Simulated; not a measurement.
# InKRb2F6, PBEsol: a self-consistent calculation at fixed positions

Program: an electronic-structure code (development build), plane waves with its own PAW datasets. The cell is strained, with displaced atoms. It was generated, and needn't be a real material.

## Input

Lengths are in Å, energies in eV and positions fractional. Keys for the starting density, mixing and convergence are left out.

```yaml
crystal:
  lattice:
    - [-0.059835, 6.569135, -0.074118]
    - [6.567581, -0.059835, -0.019451]
    - [3.267657, 3.307175, -4.492901]
  atoms:
    - { symbol: In, position: [0.008718, 0.007097, 0.992925] }
    - { symbol: K, position: [0.49957, 0.503484, 0.002705] }
    - { symbol: Rb, position: [0.759643, 0.260765, 0.489332] }
    - { symbol: Rb, position: [0.244756, 0.746816, 0.509307] }
    - { symbol: F, position: [0.274834, 0.818775, 0.992114] }
    - { symbol: F, position: [0.805602, 0.739933, 0.002109] }
    - { symbol: F, position: [0.731259, 0.182406, 0.018649] }
    - { symbol: F, position: [0.195159, 0.250974, 0.00021] }
    - { symbol: F, position: [0.213057, 0.214381, 0.569781] }
    - { symbol: F, position: [0.793558, 0.79295, 0.422888] }
kpoints:
  mp_grid: { grid: [4, 4, 4], shift: [0.0, 0.0, 0.0] }
magnetization:
  spin_polarized: false
scf:
  occupations: { method: fermi_dirac }
  lower_state_search: "off"
hamiltonian:
  pseudopotentials: { kind: paw }
  xc: pbesol
basis:
  ecutwfc: 420
```

## Result

- Free energy: -18288.0472 eV per cell, -1828.8047 eV per atom (its zero depends on the PAW datasets)
- Energy extrapolated to zero smearing: -18288.0472 eV per cell
- Valence electrons: 82
- k-points at the start of the run: 36
- Spin: not polarised

Electrons near each atom are the smooth valence density's integral over a sphere (radii in Å: In 1.40, K 1.40, Rb 1.40, F 0.96). The spheres may overlap, only waves up to 11 Å⁻¹ are summed, and the values aren't ionic charges.

| Atom | Electrons |
|---|---|
| In 1 | 12.11 |
| K 2 | 7.90 |
| Rb 3 | 7.43 |
| Rb 4 | 7.43 |
| F 5 | 6.68 |
| F 6 | 6.68 |
| F 7 | 6.68 |
| F 8 | 6.71 |
| F 9 | 6.75 |
| F 10 | 6.74 |

Long-wave Fourier components of the smooth valence density, as its integral over the cell times exp(-iG·r), in electrons:

| h k l | d, Å | Re | Im |
|---|---|---|---|
| 1 0 1 | 5.342 | 10.0 | 0.00 |
| 0 1 1 | 5.298 | 9.87 | 0.10 |
| 0 1 0 | 5.266 | 10.9 | -0.37 |
| 1 0 0 | 5.225 | 9.75 | -0.60 |
| 1 -1 0 | 4.687 | 16.7 | -0.22 |
| 1 1 1 | 4.601 | 16.2 | -1.51 |
| 0 0 1 | 4.445 | 18.4 | -0.54 |
| 2 0 1 | 3.284 | 14.1 | -0.08 |
| 0 2 1 | 3.283 | 14.5 | -1.59 |
| 1 -1 1 | 3.245 | 12.1 | 0.30 |
| 1 1 2 | 3.231 | 11.6 | -1.75 |
| 1 -1 -1 | 3.206 | 11.5 | -0.41 |
| 1 1 0 | 3.164 | 10.8 | -1.27 |
| 2 -1 1 | 2.822 | 9.03 | -0.31 |

This state isn't known to be the ground state.
